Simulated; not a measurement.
# HfAlGeH, PBE: a self-consistent calculation at fixed positions

Program: an electronic-structure code (development build), plane waves with its own PAW datasets. The cell is a known structure type with other elements put in, then strained and with its atoms displaced. It was generated, and needn't be a real material.

## Input

Lengths are in Å, energies in eV and positions fractional. Keys for the starting density, mixing and convergence are left out.

```yaml
crystal:
  lattice:
    - [1.830894, 3.356796, 0.016892]
    - [-2.056242, 3.486901, -0.06477]
    - [0.098038, -0.033185, 4.638913]
  atoms:
    - { symbol: Hf, position: [0.96862, 0.991005, 0.95725] }
    - { symbol: Al, position: [0.662612, 0.67003, 0.515025] }
    - { symbol: Ge, position: [0.333567, 0.334783, 0.448123] }
    - { symbol: H, position: [0.702374, 0.634977, 0.852095] }
kpoints:
  mp_grid: { grid: [6, 5, 4], shift: [0.5, 0.0, 0.0] }
magnetization:
  spin_polarized: false
scf:
  occupations: { method: cold, width: 0.0522 }
  lower_state_search: "off"
hamiltonian:
  pseudopotentials: { kind: paw }
  xc: pbe
basis:
  ecutwfc: 420
```

## Result

- Free energy: -20568.1849 eV per cell, -5142.0462 eV per atom (its zero depends on the PAW datasets)
- Energy extrapolated to zero smearing: -20568.1849 eV per cell
- Valence electrons: 44
- k-points at the start of the run: 60
- Spin: not polarised

Electrons near each atom are the smooth valence density's integral over a sphere (radii in Å: Hf 1.40, Al 1.40, Ge 1.40, H 0.66). The spheres may overlap, only waves up to 11 Å⁻¹ are summed, and the values aren't ionic charges.

| Atom | Electrons |
|---|---|
| Hf 1 | 23.74 |
| Al 2 | 2.82 |
| Ge 3 | 13.38 |
| H 4 | 0.72 |

Long-wave Fourier components of the smooth valence density, as its integral over the cell times exp(-iG·r), in electrons:

| h k l | d, Å | Re | Im |
|---|---|---|---|
| 0 0 1 | 4.636 | 8.46 | 2.76 |
| 0 1 0 | 3.472 | 12.6 | -6.65 |
| 1 1 0 | 3.416 | 12.2 | 12.5 |
| 1 0 0 | 3.281 | 12.2 | -3.91 |
| 0 1 -1 | 2.839 | 23.8 | 2.90 |
| 1 1 -1 | 2.766 | 17.6 | -9.05 |
| 1 1 1 | 2.734 | 21.3 | 1.64 |
| 0 1 1 | 2.723 | 16.7 | 13.8 |
| 1 0 1 | 2.716 | 15.7 | 16.2 |
| 1 0 -1 | 2.642 | 22.9 | 5.07 |
| 0 0 2 | 2.318 | 18.6 | 12.7 |
| 1 2 0 | 2.023 | 19.4 | 3.69 |
| 0 1 -2 | 1.968 | 4.33 | -8.16 |
| 1 -1 0 | 1.939 | 18.9 | 1.51 |

This state isn't known to be the ground state.
